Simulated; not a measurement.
# Pr3O, PBE: a self-consistent calculation at fixed positions

Program: an electronic-structure code (development build), plane waves with its own PAW datasets. The cell is a crystal's, with a point defect. It was generated, and needn't be a real material.

## Input

Lengths are in Å, energies in eV and positions fractional. Keys for the starting density, mixing and convergence are left out.

```yaml
crystal:
  lattice:
    - [5.000442, -0.052602, 0.113487]
    - [-0.052602, 4.86557, 0.081203]
    - [0.113487, 0.081203, 4.899189]
  atoms:
    - { symbol: Pr, position: [0.019363, 0.48728, 0.479529] }
    - { symbol: Pr, position: [0.54059, 0.037204, 0.485144] }
    - { symbol: Pr, position: [0.527071, 0.486424, 0.973004] }
    - { symbol: O, position: [0.482096, 0.451303, 0.511088] }
kpoints:
  mp_grid: { grid: [4, 4, 4], shift: [0.0, 0.0, 0.0] }
magnetization:
  spin_polarized: false
scf:
  occupations: { method: tetrahedron }
  lower_state_search: "off"
hamiltonian:
  pseudopotentials: { kind: paw }
  xc: pbe
basis:
  ecutwfc: 420
```

## Result

- Free energy: -21369.5664 eV per cell, -5342.3916 eV per atom (its zero depends on the PAW datasets)
- Valence electrons: 45
- k-points at the start of the run: 36
- Spin: not polarised

Electrons near each atom are the smooth valence density's integral over a sphere (radii in Å: Pr 1.40, O 0.95). The spheres may overlap, only waves up to 11 Å⁻¹ are summed, and the values aren't ionic charges.

| Atom | Electrons |
|---|---|
| Pr 1 | 10.54 |
| Pr 2 | 10.71 |
| Pr 3 | 10.56 |
| O 4 | 5.76 |

Long-wave Fourier components of the smooth valence density, as its integral over the cell times exp(-iG·r), in electrons:

| h k l | d, Å | Re | Im |
|---|---|---|---|
| 1 0 0 | 4.995 | -14.1 | 2.18 |
| 0 0 1 | 4.893 | -14.4 | -0.08 |
| 0 1 0 | 4.863 | -14.2 | -5.30 |
| 1 0 1 | 3.580 | -2.15 | -0.98 |
| 1 -1 0 | 3.524 | -2.17 | -1.22 |
| 0 1 1 | 3.509 | -1.94 | 1.82 |
| 1 1 0 | 3.446 | -1.37 | 4.78 |
| 1 0 -1 | 3.417 | -1.55 | 2.36 |
| 0 1 -1 | 3.392 | -1.61 | 4.11 |
| 1 1 1 | 2.895 | 11.4 | -2.61 |
| 1 -1 1 | 2.871 | 11.6 | 0.70 |
| 1 -1 -1 | 2.849 | 10.6 | -3.85 |
| 1 1 -1 | 2.746 | 10.0 | -6.73 |
| 2 0 0 | 2.498 | 15.4 | -3.59 |

This state isn't known to be the ground state.
